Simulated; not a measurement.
# O8Mo2Cs2, r2SCAN: a self-consistent calculation at fixed positions

Program: an electronic-structure code (development build), plane waves with its own PAW datasets. The cell is a known structure type with other elements put in, at an estimated volume. It was generated, and needn't be a real material.

## Input

Lengths are in Å, energies in eV and positions fractional. Keys for the starting density, mixing and convergence are left out.

```yaml
crystal:
  lattice:
    - [-3.91554374, 3.91554374, 3.46503402]
    - [3.91554374, -3.91554374, 3.46503402]
    - [3.91554374, 3.91554374, -3.46503402]
  atoms:
    - { symbol: O, position: [0.54, 0.35, 0.19] }
    - { symbol: O, position: [0.1, 0.41, 0.31] }
    - { symbol: O, position: [0.16, 0.35, 0.81] }
    - { symbol: O, position: [0.1, 0.79, 0.69] }
    - { symbol: O, position: [0.21, 0.9, 0.31] }
    - { symbol: O, position: [0.65, 0.46, 0.81] }
    - { symbol: O, position: [0.59, 0.9, 0.69] }
    - { symbol: O, position: [0.65, 0.84, 0.19] }
    - { symbol: Mo, position: [0.5, 0.5, 0.0] }
    - { symbol: Mo, position: [0.25, 0.75, 0.5] }
    - { symbol: Cs, position: [0.0, 0.0, 0.0] }
    - { symbol: Cs, position: [0.75, 0.25, 0.5] }
kpoints:
  mp_grid: { grid: [4, 4, 3], shift: [0.5, 0.5, 0.5] }
magnetization:
  spin_polarized: false
scf:
  occupations: { method: fermi_dirac }
  lower_state_search: "off"
hamiltonian:
  pseudopotentials: { kind: paw }
  xc: r2scan
basis:
  ecutwfc: 500
```

## Result

- Free energy: -25852.2421 eV per cell, -2154.3535 eV per atom (its zero depends on the PAW datasets)
- Energy extrapolated to zero smearing: -25852.0540 eV per cell
- Valence electrons: 94
- k-points at the start of the run: 16
- Spin: not polarised

Electrons near each atom are the smooth valence density's integral over a sphere (radii in Å: O 0.95, Mo 1.40, Cs 1.40). The spheres may overlap, only waves up to 11 Å⁻¹ are summed, and the values aren't ionic charges.

| Atom | Electrons |
|---|---|
| O 1 | 5.65 |
| O 2 | 5.65 |
| O 3 | 5.65 |
| O 4 | 5.65 |
| O 5 | 5.65 |
| O 6 | 5.65 |
| O 7 | 5.65 |
| O 8 | 5.65 |
| Mo 9 | 13.91 |
| Mo 10 | 13.91 |
| Cs 11 | 6.77 |
| Cs 12 | 6.77 |

Long-wave Fourier components of the smooth valence density, as its integral over the cell times exp(-iG·r), in electrons:

| h k l | d, Å | Re | Im |
|---|---|---|---|
| 0 1 0 | 5.190 | -8.01 | 8.01 |
| 0 1 -1 | 5.190 | -8.01 | -8.01 |
| 1 0 0 | 5.190 | -8.01 | -8.01 |
| 1 0 -1 | 5.190 | -8.01 | 8.01 |
| 1 -1 1 | 3.916 | 33.2 | 0.00 |
| 1 -1 -1 | 3.916 | 33.2 | 0.00 |
| 0 1 1 | 3.126 | -10.8 | -10.8 |
| 0 1 -2 | 3.126 | -10.8 | 10.8 |
| 1 0 1 | 3.126 | -10.8 | 10.8 |
| 1 0 -2 | 3.126 | -10.8 | -10.8 |
| 1 -2 0 | 3.126 | -10.8 | 10.8 |
| 1 -2 1 | 3.126 | -10.8 | -10.8 |
| 2 -1 0 | 3.126 | -10.8 | 10.8 |
| 2 -1 -1 | 3.126 | -10.8 | -10.8 |

This state isn't known to be the ground state.
